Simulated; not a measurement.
# Lu2Sn2K4, PBEsol: a self-consistent calculation at fixed positions

Program: an electronic-structure code (development build), plane waves with its own PAW datasets. The cell is a known structure type with other elements put in, at an estimated volume. It was generated, and needn't be a real material.

## Input

Lengths are in Å, energies in eV and positions fractional. Keys for the starting density, mixing and convergence are left out.

```yaml
crystal:
  lattice:
    - [5.262181, 4.17586, 0.0]
    - [5.262181, -4.17586, 0.0]
    - [0.0, 0.0, -6.308638]
  atoms:
    - { symbol: Lu, position: [0.2302, 0.7698, 0.75] }
    - { symbol: Lu, position: [0.7698, 0.2302, 0.25] }
    - { symbol: Sn, position: [0.496, 0.496, 0.0] }
    - { symbol: Sn, position: [0.504, 0.504, 0.5] }
    - { symbol: K, position: [0.678, 0.976, 0.737] }
    - { symbol: K, position: [0.322, 0.024, 0.237] }
    - { symbol: K, position: [0.976, 0.678, 0.263] }
    - { symbol: K, position: [0.024, 0.322, 0.763] }
kpoints:
  mp_grid: { grid: [3, 3, 3], shift: [0.0, 0.0, 0.5] }
magnetization:
  spin_polarized: false
scf:
  occupations: { method: fermi_dirac }
  lower_state_search: "off"
hamiltonian:
  pseudopotentials: { kind: paw }
  xc: pbesol
basis:
  ecutwfc: 420
```

## Result

- Free energy: -47183.6443 eV per cell, -5897.9555 eV per atom (its zero depends on the PAW datasets)
- Energy extrapolated to zero smearing: -47183.5141 eV per cell
- Valence electrons: 114
- k-points at the start of the run: 8
- Spin: not polarised

Electrons near each atom are the smooth valence density's integral over a sphere (radii in Å: Lu 1.40, Sn 1.40, K 1.40). The spheres may overlap, only waves up to 11 Å⁻¹ are summed, and the values aren't ionic charges.

| Atom | Electrons |
|---|---|
| Lu 1 | 22.96 |
| Lu 2 | 22.96 |
| Sn 3 | 12.42 |
| Sn 4 | 12.42 |
| K 5 | 7.88 |
| K 6 | 7.88 |
| K 7 | 7.88 |
| K 8 | 7.88 |

Long-wave Fourier components of the smooth valence density, as its integral over the cell times exp(-iG·r), in electrons:

| h k l | d, Å | Re | Im |
|---|---|---|---|
| 0 1 0 | 6.542 | -10.7 | 0.00 |
| 1 0 0 | 6.542 | -10.7 | 0.00 |
| 1 1 0 | 5.262 | 50.2 | 0.00 |
| 0 1 1 | 4.541 | -31.0 | -1.67 |
| 0 1 -1 | 4.541 | 31.0 | -1.67 |
| 1 0 1 | 4.541 | 31.0 | -1.67 |
| 1 0 -1 | 4.541 | -31.0 | -1.67 |
| 1 -1 0 | 4.176 | -25.5 | 0.00 |
| 1 1 1 | 4.041 | 0.00 | -0.63 |
| 1 1 -1 | 4.041 | 0.00 | -0.63 |
| 1 -1 1 | 3.482 | -12.7 | 0.00 |
| 1 -1 -1 | 3.482 | 12.7 | 0.00 |
| 0 2 0 | 3.271 | -13.8 | 0.00 |
| 2 0 0 | 3.271 | -13.8 | 0.00 |

This state isn't known to be the ground state.
